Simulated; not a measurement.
# Ru2N2, LDA +U: a self-consistent calculation at fixed positions

Program: an electronic-structure code (development build), plane waves with its own PAW datasets. The cell is a known structure type with other elements put in, at an estimated volume. It was generated, and needn't be a real material.

## Input

Lengths are in Å, energies in eV and positions fractional. Keys for the starting density, mixing and convergence are left out.

```yaml
crystal:
  lattice:
    - [4.278238, 2.139119, 2.139119]
    - [2.139119, 4.278238, 2.139119]
    - [2.139119, 2.139119, 4.278238]
  symmetry: { detect: false, time_reversal: true }
  atoms:
    - { symbol: Ru, position: [0.0, 0.0, 0.0], spin: 5.0 }
    - { symbol: Ru, position: [0.5, 0.5, 0.5], spin: 5.0 }
    - { symbol: "N", position: [0.25, 0.25, 0.25] }
    - { symbol: "N", position: [0.75, 0.75, 0.75] }
kpoints:
  mp_grid: { grid: [7, 7, 7], shift: [0.5, 0.5, 0.5] }
magnetization:
  spin_polarized: true
scf:
  occupations: { method: gaussian, width: 0.0227 }
hamiltonian:
  pseudopotentials: { kind: paw }
  xc: lda
  hubbard:
    projectors: all-electron-ortho-atomic
    sites: [{ species: Ru, l: d, u_eff: 3.04 }]
basis:
  ecutwfc: 420
```

## Result

- Free energy: -12255.9263 eV per cell, -3063.9816 eV per atom (its zero depends on the PAW datasets)
- Energy extrapolated to zero smearing: -12255.9261 eV per cell
- Valence electrons: 42
- k-points at the start of the run: 172
- Spin: collinear
- Total spin moment of the cell: about 2.3 μB

Electrons near each atom are the smooth valence density's integral over a sphere (radii in Å: Ru 1.40, N 1.02). The spheres may overlap, only waves up to 11 Å⁻¹ are summed, and the values aren't ionic charges. The spin moments are the program's own, from other spheres that don't overlap.

| Atom | Electrons | Spin moment, μB |
|---|---|---|
| Ru 1 | 15.48 | 0.79 |
| Ru 2 | 15.51 | 0.73 |
| N 3 | 4.96 | 0.18 |
| N 4 | 4.96 | 0.18 |

Long-wave Fourier components of the smooth valence density, as its integral over the cell times exp(-iG·r), in electrons:

| h k l | d, Å | Re | Im |
|---|---|---|---|
| 0 1 0 | 2.580 | -0.05 | 0.00 |
| 1 0 0 | 2.580 | -0.05 | 0.00 |
| 0 0 1 | 2.580 | -0.05 | 0.00 |
| 1 0 1 | 2.470 | 10.2 | 0.00 |
| 1 1 0 | 2.470 | 10.2 | 0.00 |
| 0 1 1 | 2.470 | 10.2 | 0.00 |
| 2 2 2 | 2.470 | 10.2 | 0.00 |
| 1 1 2 | 2.139 | 17.4 | 0.00 |
| 1 2 1 | 2.139 | 17.4 | 0.00 |
| 2 1 1 | 2.139 | 17.4 | 0.00 |
| 2 1 2 | 1.963 | 0.05 | 0.00 |
| 1 2 2 | 1.963 | 0.05 | 0.00 |
| 2 2 1 | 1.963 | 0.05 | 0.00 |
| 2 2 3 | 1.647 | 0.05 | 0.00 |

This state isn't known to be the ground state.
